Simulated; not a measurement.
# BaF2, r2SCAN: a self-consistent calculation at fixed positions

Program: an electronic-structure code (development build), plane waves with its own PAW datasets. The cell is strained, with displaced atoms. It was generated, and needn't be a real material.

## Input

Lengths are in Å, energies in eV and positions fractional. Keys for the starting density, mixing and convergence are left out.

```yaml
crystal:
  lattice:
    - [0.016134, 3.260674, 3.155942]
    - [3.170439, 0.012523, 3.159552]
    - [3.176591, 3.270436, 0.006371]
  atoms:
    - { symbol: Ba, position: [0.976438, 0.01849, 0.011865] }
    - { symbol: F, position: [0.239698, 0.23435, 0.318255] }
    - { symbol: F, position: [0.768342, 0.759485, 0.675169] }
kpoints:
  mp_grid: { grid: [5, 5, 5], shift: [0.0, 0.0, 0.5] }
magnetization:
  spin_polarized: false
scf:
  occupations: { method: fermi_dirac, width: 0.0306 }
  lower_state_search: "off"
hamiltonian:
  pseudopotentials: { kind: paw }
  xc: r2scan
basis:
  ecutwfc: 500
```

## Result

- Free energy: -7590.3397 eV per cell, -2530.1132 eV per atom (its zero depends on the PAW datasets)
- Energy extrapolated to zero smearing: -7590.3397 eV per cell
- Valence electrons: 24
- k-points at the start of the run: 63
- Spin: not polarised

Electrons near each atom are the smooth valence density's integral over a sphere (radii in Å: Ba 1.40, F 0.96). The spheres may overlap, only waves up to 11 Å⁻¹ are summed, and the values aren't ionic charges.

| Atom | Electrons |
|---|---|
| Ba 1 | 7.33 |
| F 2 | 6.72 |
| F 3 | 6.73 |

Long-wave Fourier components of the smooth valence density, as its integral over the cell times exp(-iG·r), in electrons:

| h k l | d, Å | Re | Im |
|---|---|---|---|
| 1 1 1 | 3.699 | 8.20 | -0.15 |
| 0 0 1 | 3.689 | -0.61 | -0.46 |
| 0 1 0 | 3.680 | 5.70 | -0.53 |
| 1 0 0 | 3.675 | 5.79 | 0.66 |
| 1 0 1 | 3.259 | -6.98 | 0.35 |
| 0 1 1 | 3.165 | -7.00 | -1.15 |
| 1 1 0 | 3.155 | -7.55 | 0.18 |
| 1 1 2 | 2.279 | 8.55 | 0.04 |
| 2 1 1 | 2.268 | 10.6 | 0.08 |
| 0 1 -1 | 2.266 | 9.57 | -0.09 |
| 1 -1 0 | 2.263 | 10.7 | 0.03 |
| 1 2 1 | 2.238 | 10.4 | 0.04 |
| 1 0 -1 | 2.231 | 9.27 | -0.01 |
| 2 1 2 | 1.959 | -3.79 | -0.02 |

This state isn't known to be the ground state.
